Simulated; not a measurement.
# Cr2Ce2S3O2, a composed functional: a self-consistent calculation at fixed positions

Program: an electronic-structure code (development build), plane waves with its own PAW datasets. The cell is a crystal's, with a point defect. It was generated, and needn't be a real material.

## Input

Lengths are in Å, energies in eV and positions fractional. Keys for the starting density, mixing and convergence are left out.

```yaml
crystal:
  lattice:
    - [-0.073039, 0.013352, 3.770583]
    - [-0.164335, -8.390325, -0.02886]
    - [5.846406, 0.13289, 1.771699]
  atoms:
    - { symbol: Cr, position: [0.500438, 0.493264, 0.992829] }
    - { symbol: Cr, position: [0.988386, 0.995409, 0.016487] }
    - { symbol: Ce, position: [0.26247, 0.80533, 0.487628] }
    - { symbol: Ce, position: [0.72933, 0.205661, 0.530966] }
    - { symbol: S, position: [0.47852, 0.205067, 0.090746] }
    - { symbol: O, position: [0.810131, 0.936701, 0.324392] }
    - { symbol: O, position: [0.141302, 0.063797, 0.679837] }
    - { symbol: S, position: [0.8699, 0.528285, 0.256265] }
    - { symbol: S, position: [0.170478, 0.448479, 0.720212] }
kpoints:
  mp_grid: { grid: [5, 2, 3], shift: [0.5, 0.5, 0.0] }
magnetization:
  spin_polarized: false
scf:
  occupations: { method: fermi_dirac }
  lower_state_search: "off"
hamiltonian:
  pseudopotentials: { kind: paw }
  xc: { exchange: r2scan, correlation: pbesol }
basis:
  ecutwfc: 500
```

## Result

- Free energy: -23845.9848 eV per cell, -2649.5539 eV per atom (its zero depends on the PAW datasets)
- Energy extrapolated to zero smearing: -23845.6698 eV per cell
- Valence electrons: 82
- k-points at the start of the run: 15
- Spin: not polarised

Electrons near each atom are the smooth valence density's integral over a sphere (radii in Å: Cr 1.40, Ce 1.40, S 1.32, O 0.95). The spheres may overlap, only waves up to 11 Å⁻¹ are summed, and the values aren't ionic charges.

| Atom | Electrons |
|---|---|
| Cr 1 | 13.10 |
| Cr 2 | 13.22 |
| Ce 3 | 9.21 |
| Ce 4 | 9.18 |
| S 5 | 5.34 |
| O 6 | 5.75 |
| O 7 | 5.71 |
| S 8 | 5.35 |
| S 9 | 5.40 |

Long-wave Fourier components of the smooth valence density, as its integral over the cell times exp(-iG·r), in electrons:

| h k l | d, Å | Re | Im |
|---|---|---|---|
| 0 1 0 | 8.385 | 8.03 | -6.44 |
| 0 0 1 | 5.876 | 5.09 | -2.35 |
| 0 1 -1 | 4.908 | -13.1 | -1.64 |
| 0 1 1 | 4.721 | -1.40 | -5.29 |
| 0 2 0 | 4.192 | 21.8 | 1.25 |
| 1 0 0 | 3.630 | 4.35 | 0.49 |
| 1 0 1 | 3.549 | 7.04 | 1.24 |
| 0 2 -1 | 3.481 | 20.1 | -0.95 |
| 0 2 1 | 3.348 | 25.5 | -1.14 |
| 1 1 0 | 3.337 | 24.6 | 4.63 |
| 1 -1 0 | 3.325 | 14.3 | -2.11 |
| 1 -1 1 | 3.292 | 23.8 | -1.88 |
| 1 1 1 | 3.244 | 14.6 | 5.48 |
| 0 0 2 | 2.938 | 17.2 | -4.88 |

This state isn't known to be the ground state.
